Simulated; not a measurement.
# Tl3Ce, r2SCAN: a self-consistent calculation at fixed positions

Program: an electronic-structure code (development build), plane waves with its own PAW datasets. The cell is a known structure type with other elements put in, then strained and with its atoms displaced. It was generated, and needn't be a real material.

## Input

Lengths are in Å, energies in eV and positions fractional. Keys for the starting density, mixing and convergence are left out.

```yaml
crystal:
  lattice:
    - [4.738824, -0.00475, -0.073676]
    - [-0.00475, 4.756992, -0.088106]
    - [-0.073676, -0.088106, 4.70105]
  atoms:
    - { symbol: Tl, position: [0.023897, 0.514869, 0.516187] }
    - { symbol: Tl, position: [0.483767, 0.988878, 0.514532] }
    - { symbol: Tl, position: [0.526891, 0.481278, 0.996701] }
    - { symbol: Ce, position: [0.991102, 0.966813, 0.004195] }
kpoints:
  mp_grid: { grid: [4, 4, 4], shift: [0.5, 0.0, 0.0] }
magnetization:
  spin_polarized: false
scf:
  occupations: { method: fermi_dirac, width: 0.0828 }
  lower_state_search: standard
hamiltonian:
  pseudopotentials: { kind: paw }
  xc: r2scan
basis:
  ecutwfc: 500
```

## Result

- Free energy: -40966.5061 eV per cell, -10241.6265 eV per atom (its zero depends on the PAW datasets)
- Energy extrapolated to zero smearing: -40966.4238 eV per cell
- Valence electrons: 51
- k-points at the start of the run: 32
- Spin: not polarised

Electrons near each atom are the smooth valence density's integral over a sphere (radii in Å: Tl 1.40, Ce 1.40). The spheres may overlap, only waves up to 11 Å⁻¹ are summed, and the values aren't ionic charges.

| Atom | Electrons |
|---|---|
| Tl 1 | 11.39 |
| Tl 2 | 11.38 |
| Tl 3 | 11.37 |
| Ce 4 | 9.32 |

Long-wave Fourier components of the smooth valence density, as the integral over the cell of the density times exp(-iG·r), in electrons:

| h k l | d, Å | Re | Im |
|---|---|---|---|
| 0 1 0 | 4.755 | -2.09 | 2.09 |
| 1 0 0 | 4.737 | -1.94 | -0.37 |
| 0 0 1 | 4.697 | -1.93 | 1.89 |
| 0 1 -1 | 3.405 | -2.44 | -0.68 |
| 1 0 -1 | 3.389 | -2.44 | 3.79 |
| 1 -1 0 | 3.361 | -2.82 | -2.83 |
| 1 1 0 | 3.351 | -2.32 | 1.56 |
| 1 0 1 | 3.284 | -2.17 | 3.27 |
| 0 1 1 | 3.281 | -2.66 | -1.39 |
| 1 1 -1 | 2.792 | 22.6 | 1.42 |
| 1 -1 1 | 2.739 | 22.0 | -3.66 |
| 1 -1 -1 | 2.728 | 21.9 | -1.30 |
| 1 1 1 | 2.667 | 21.1 | -0.89 |
| 0 2 0 | 2.377 | 17.5 | 2.06 |

This state isn't known to be the ground state. Spin polarisation was switched off, and a magnetic state may lie much lower.
